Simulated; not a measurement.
# Nb4Ir4Si4, r2SCAN with spin-orbit coupling: a self-consistent calculation at fixed positions

Program: an electronic-structure code (development build), plane waves with its own PAW datasets. The cell is a known structure type with other elements put in, then strained and with its atoms displaced. It was generated, and needn't be a real material.

## Input

Lengths are in Å, energies in eV and positions fractional. Keys for the starting density, mixing and convergence are left out.

```yaml
crystal:
  lattice:
    - [6.442047, 0.013959, 0.012374]
    - [0.008417, 3.913034, 0.012541]
    - [0.014207, 0.023879, 7.373173]
  atoms:
    - { symbol: Nb, position: [0.963793, 0.236968, 0.690763] }
    - { symbol: Nb, position: [0.536624, 0.776119, 0.212157] }
    - { symbol: Nb, position: [0.452988, 0.288741, 0.816679] }
    - { symbol: Nb, position: [0.013242, 0.776245, 0.305555] }
    - { symbol: Ir, position: [0.359257, 0.27393, 0.444705] }
    - { symbol: Ir, position: [0.14113, 0.768979, 0.927333] }
    - { symbol: Ir, position: [0.841737, 0.201469, 0.058044] }
    - { symbol: Ir, position: [0.659658, 0.720457, 0.58721] }
    - { symbol: Si, position: [0.739132, 0.211218, 0.368634] }
    - { symbol: Si, position: [0.774594, 0.766439, 0.874079] }
    - { symbol: Si, position: [0.239637, 0.26845, 0.126251] }
    - { symbol: Si, position: [0.257958, 0.77005, 0.614468] }
kpoints:
  mp_grid: { grid: [3, 5, 3], shift: [0.0, 0.5, 0.5] }
magnetization:
  noncollinear: true
  spin_orbit: true
scf:
  occupations: { method: cold, width: 0.0138 }
hamiltonian:
  pseudopotentials: { kind: paw_fr }
  xc: r2scan
basis:
  ecutwfc: 500
```

## Result

- Free energy: -68492.7095 eV per cell, -5707.7258 eV per atom (its zero depends on the PAW datasets)
- Energy extrapolated to zero smearing: -68492.7095 eV per cell
- Valence electrons: 136
- k-points at the start of the run: 23
- Spin: spinor wavefunctions, with every site's spin moment under 0.01 μB

Electrons near each atom are the smooth valence density's integral over a sphere (radii in Å: Nb 1.40, Ir 1.40, Si 1.40). The spheres may overlap, only waves up to 11 Å⁻¹ are summed, and the values aren't ionic charges.

| Atom | Electrons |
|---|---|
| Nb 1 | 11.32 |
| Nb 2 | 11.32 |
| Nb 3 | 11.25 |
| Nb 4 | 11.30 |
| Ir 5 | 16.30 |
| Ir 6 | 16.32 |
| Ir 7 | 16.40 |
| Ir 8 | 16.32 |
| Si 9 | 4.11 |
| Si 10 | 4.42 |
| Si 11 | 3.82 |
| Si 12 | 4.03 |

Long-wave Fourier components of the smooth valence density, as the integral over the cell of the density times exp(-iG·r), in electrons:

| h k l | d, Å | Re | Im |
|---|---|---|---|
| 0 0 1 | 7.373 | -0.23 | 3.08 |
| 1 0 0 | 6.442 | 0.85 | 2.88 |
| 1 0 1 | 4.860 | 17.9 | 1.23 |
| 1 0 -1 | 4.842 | 15.7 | -0.59 |
| 0 1 0 | 3.913 | 3.26 | 0.54 |
| 0 0 2 | 3.687 | 5.41 | 0.63 |
| 0 1 1 | 3.466 | 12.3 | -4.86 |
| 0 1 -1 | 3.447 | 0.09 | 4.51 |
| 1 1 0 | 3.351 | 5.38 | 5.03 |
| 1 -1 0 | 3.338 | 9.05 | 0.42 |
| 2 0 0 | 3.221 | 7.90 | 3.13 |
| 1 0 2 | 3.205 | 25.2 | -1.42 |
| 1 0 -2 | 3.194 | -23.5 | -2.03 |
| 1 1 1 | 3.059 | 27.4 | 4.10 |

This state isn't known to be the ground state.
